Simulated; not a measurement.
# S3KMn, a composed functional: a self-consistent calculation at fixed positions

Program: an electronic-structure code (development build), plane waves with its own PAW datasets. The cell is a known structure type with other elements put in, then strained and with its atoms displaced. It was generated, and needn't be a real material.

## Input

Lengths are in Å, energies in eV and positions fractional. Keys for the starting density, mixing and convergence are left out.

```yaml
crystal:
  lattice:
    - [4.913541, -0.044631, -0.021292]
    - [-0.044631, 4.62339, 0.019412]
    - [-0.021292, 0.019412, 4.700018]
  atoms:
    - { symbol: S, position: [0.477497, 0.99727, 0.999316] }
    - { symbol: S, position: [0.023531, 0.504322, 0.982552] }
    - { symbol: S, position: [0.039318, 0.000901, 0.50299] }
    - { symbol: K, position: [0.51137, 0.483255, 0.466286] }
    - { symbol: Mn, position: [0.99523, 0.997577, 0.017575], spin: 4.5 }
kpoints:
  mp_grid: { grid: [2, 2, 2], shift: [0, 0, 0] }
magnetization:
  spin_polarized: true
scf:
  occupations: { method: fermi_dirac, width: 0.1406 }
hamiltonian:
  pseudopotentials: { kind: paw }
  xc:
    exchange: hjs_pbesol
    correlation: pbesol
    exx: { coeff: 0.325, omega: 0.166 }
basis:
  ecutwfc: 420
```

## Result

The hybrid ran on the mesh above. Its free energy and density were then corrected to a 4×4×4 mesh, by adding the change that a PBEsol run showed between the two meshes.

- Free energy: -8083.3703 eV per cell, -1616.6741 eV per atom (its zero depends on the PAW datasets)
- Valence electrons: 42
- k-points at the start of the run: 8
- Spin: collinear
- Total spin moment of the cell: about 2.8 μB

Electrons near each atom are the smooth valence density's integral over a sphere (radii in Å: S 1.32, K 1.40, Mn 1.40). The spheres may overlap, only waves up to 11 Å⁻¹ are summed, and the values aren't ionic charges. The spin moments are the program's own, from other spheres that don't overlap.

| Atom | Electrons | Spin moment, μB |
|---|---|---|
| S 1 | 5.17 | -0.15 |
| S 2 | 5.22 | -0.21 |
| S 3 | 5.21 | -0.21 |
| K 4 | 7.84 | 0.00 |
| Mn 5 | 14.50 | 3.93 |

Long-wave Fourier components of the smooth valence density, as its integral over the cell times exp(-iG·r), in electrons:

| h k l | d, Å | Re | Im |
|---|---|---|---|
| 1 0 0 | 4.913 | 9.97 | -1.48 |
| 0 0 1 | 4.700 | 10.0 | -2.26 |
| 0 1 0 | 4.623 | 9.98 | -0.35 |
| 1 0 -1 | 3.411 | 13.1 | -0.53 |
| 1 -1 0 | 3.398 | 13.3 | -1.59 |
| 1 0 1 | 3.381 | 13.4 | 0.12 |
| 1 1 0 | 3.336 | 13.3 | -0.03 |
| 0 1 1 | 3.309 | 12.9 | 0.55 |
| 0 1 -1 | 3.282 | 13.1 | 1.20 |
| 1 -1 -1 | 2.770 | -1.08 | 3.70 |
| 1 -1 1 | 2.738 | -1.29 | -0.83 |
| 1 1 -1 | 2.720 | -1.12 | 3.07 |
| 1 1 1 | 2.720 | -1.02 | -1.41 |
| 2 0 0 | 2.456 | 17.7 | -0.84 |

This state isn't known to be the ground state.
